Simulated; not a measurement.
# BaTiO3, r2SCAN0: a self-consistent calculation at fixed positions

Program: an electronic-structure code (development build), plane waves with its own PAW datasets. The cell matches entry 1507757 of the Crystallography Open Database, at 1.040 times its volume per atom.

## Input

Lengths are in Å, energies in eV and positions fractional. Keys for the starting density, mixing and convergence are left out.

```yaml
crystal:
  lattice:
    - [4.06001356, 0.0, 0.0]
    - [0.0, 4.06001356, 0.0]
    - [0.0, 0.0, 4.06001356]
  atoms:
    - { symbol: Ba, position: [0.5, 0.5, 0.5] }
    - { symbol: Ti, position: [0.0, 0.0, 0.0] }
    - { symbol: O, position: [0.5, 0.0, 0.0] }
    - { symbol: O, position: [0.0, 0.5, 0.0] }
    - { symbol: O, position: [0.0, 0.0, 0.5] }
kpoints:
  mp_grid: { grid: [2, 2, 2], shift: [0, 0, 0] }
magnetization:
  spin_polarized: true
scf:
  occupations: { method: fermi_dirac }
hamiltonian:
  pseudopotentials: { kind: paw }
  xc: r2scan0
basis:
  ecutwfc: 500
```

## Result

The hybrid ran on the mesh above. Its free energy and density were then corrected to a 5×5×5 mesh, by adding the change that an r2SCAN run showed between the two meshes.

- Free energy: -10181.2834 eV per cell, -2036.2567 eV per atom (its zero depends on the PAW datasets)
- Valence electrons: 40
- k-points at the start of the run: 4
- Spin: collinear, with every site's spin moment under 0.01 μB

Electrons near each atom are the smooth valence density's integral over a sphere (radii in Å: Ba 1.40, Ti 1.40, O 0.95). The spheres may overlap, only waves up to 11 Å⁻¹ are summed, and the values aren't ionic charges.

| Atom | Electrons |
|---|---|
| Ba 1 | 7.39 |
| Ti 2 | 11.31 |
| O 3 | 5.74 |
| O 4 | 5.74 |
| O 5 | 5.74 |

Long-wave Fourier components of the smooth valence density, as its integral over the cell times exp(-iG·r), in electrons:

| h k l | d, Å | Re | Im |
|---|---|---|---|
| 0 0 1 | 4.060 | 8.48 | 0.00 |
| 0 1 0 | 4.060 | 8.48 | 0.00 |
| 1 0 0 | 4.060 | 8.48 | 0.00 |
| 0 1 1 | 2.871 | 5.48 | 0.00 |
| 0 1 -1 | 2.871 | 5.48 | 0.00 |
| 1 0 1 | 2.871 | 5.48 | 0.00 |
| 1 0 -1 | 2.871 | 5.48 | 0.00 |
| 1 1 0 | 2.871 | 5.48 | 0.00 |
| 1 -1 0 | 2.871 | 5.48 | 0.00 |
| 1 1 1 | 2.344 | -7.37 | 0.00 |
| 1 1 -1 | 2.344 | -7.37 | 0.00 |
| 1 -1 1 | 2.344 | -7.37 | 0.00 |
| 1 -1 -1 | 2.344 | -7.37 | 0.00 |
| 0 0 2 | 2.030 | 15.1 | 0.00 |

This state isn't known to be the ground state. A hybrid can settle in a wrong state on a partly filled d or f shell, so these values are doubtful.
